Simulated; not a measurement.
# Ca2Mn2Zn4, HSE06: a self-consistent calculation at fixed positions

Program: an electronic-structure code (development build), plane waves with its own PAW datasets. The cell is a known structure type with other elements put in, at an estimated volume. It was generated, and needn't be a real material.

## Input

Lengths are in Å, energies in eV and positions fractional. Keys for the starting density, mixing and convergence are left out.

```yaml
crystal:
  lattice:
    - [3.851281, 0.0, 0.0]
    - [0.0, 3.851281, 0.0]
    - [0.0, 0.0, 9.482711]
  atoms:
    - { symbol: Ca, position: [0.0, 0.5, 0.724] }
    - { symbol: Ca, position: [0.5, 0.0, 0.276] }
    - { symbol: Mn, position: [0.0, 0.0, 0.0] }
    - { symbol: Mn, position: [0.5, 0.5, 0.0] }
    - { symbol: Zn, position: [0.0, 0.0, 0.5] }
    - { symbol: Zn, position: [0.5, 0.5, 0.5] }
    - { symbol: Zn, position: [0.0, 0.5, 0.1615] }
    - { symbol: Zn, position: [0.5, 0.0, 0.8385] }
kpoints:
  mp_grid: { grid: [3, 3, 1], shift: [0, 0, 0] }
magnetization:
  spin_polarized: false
scf:
  occupations: { method: fermi_dirac }
hamiltonian:
  pseudopotentials: { kind: paw }
  xc: hse06
basis:
  ecutwfc: 420
```

## Result

The hybrid ran on the mesh above. Its free energy and density were then corrected to a 5×5×2 mesh, by adding the change that a PBE run showed between the two meshes.

- Free energy: -24700.0193 eV per cell, -3087.5024 eV per atom (its zero depends on the PAW datasets)
- Valence electrons: 98
- k-points at the start of the run: 3
- Spin: not polarised

Electrons near each atom are the smooth valence density's integral over a sphere (radii in Å: Ca 1.40, Mn 1.40, Zn 1.40). The spheres may overlap, only waves up to 11 Å⁻¹ are summed, and the values aren't ionic charges.

| Atom | Electrons |
|---|---|
| Ca 1 | 8.58 |
| Ca 2 | 8.58 |
| Mn 3 | 14.54 |
| Mn 4 | 14.54 |
| Zn 5 | 11.30 |
| Zn 6 | 11.30 |
| Zn 7 | 11.60 |
| Zn 8 | 11.60 |

Long-wave Fourier components of the smooth valence density, as its integral over the cell times exp(-iG·r), in electrons:

| h k l | d, Å | Re | Im |
|---|---|---|---|
| 0 0 1 | 9.483 | 15.0 | 0.00 |
| 0 0 2 | 4.741 | 22.7 | 0.00 |
| 0 1 1 | 3.568 | 0.00 | 3.04 |
| 0 1 -1 | 3.568 | 0.00 | -3.04 |
| 1 0 1 | 3.568 | 0.00 | -3.04 |
| 1 0 -1 | 3.568 | 0.00 | 3.04 |
| 0 0 3 | 3.161 | -8.07 | 0.00 |
| 0 1 2 | 2.989 | 0.00 | 18.6 |
| 0 1 -2 | 2.989 | 0.00 | -18.6 |
| 1 0 2 | 2.989 | 0.00 | -18.6 |
| 1 0 -2 | 2.989 | 0.00 | 18.6 |
| 1 1 0 | 2.723 | 9.17 | 0.00 |
| 1 -1 0 | 2.723 | 9.17 | 0.00 |
| 1 1 1 | 2.618 | -3.16 | 0.00 |

This state isn't known to be the ground state.
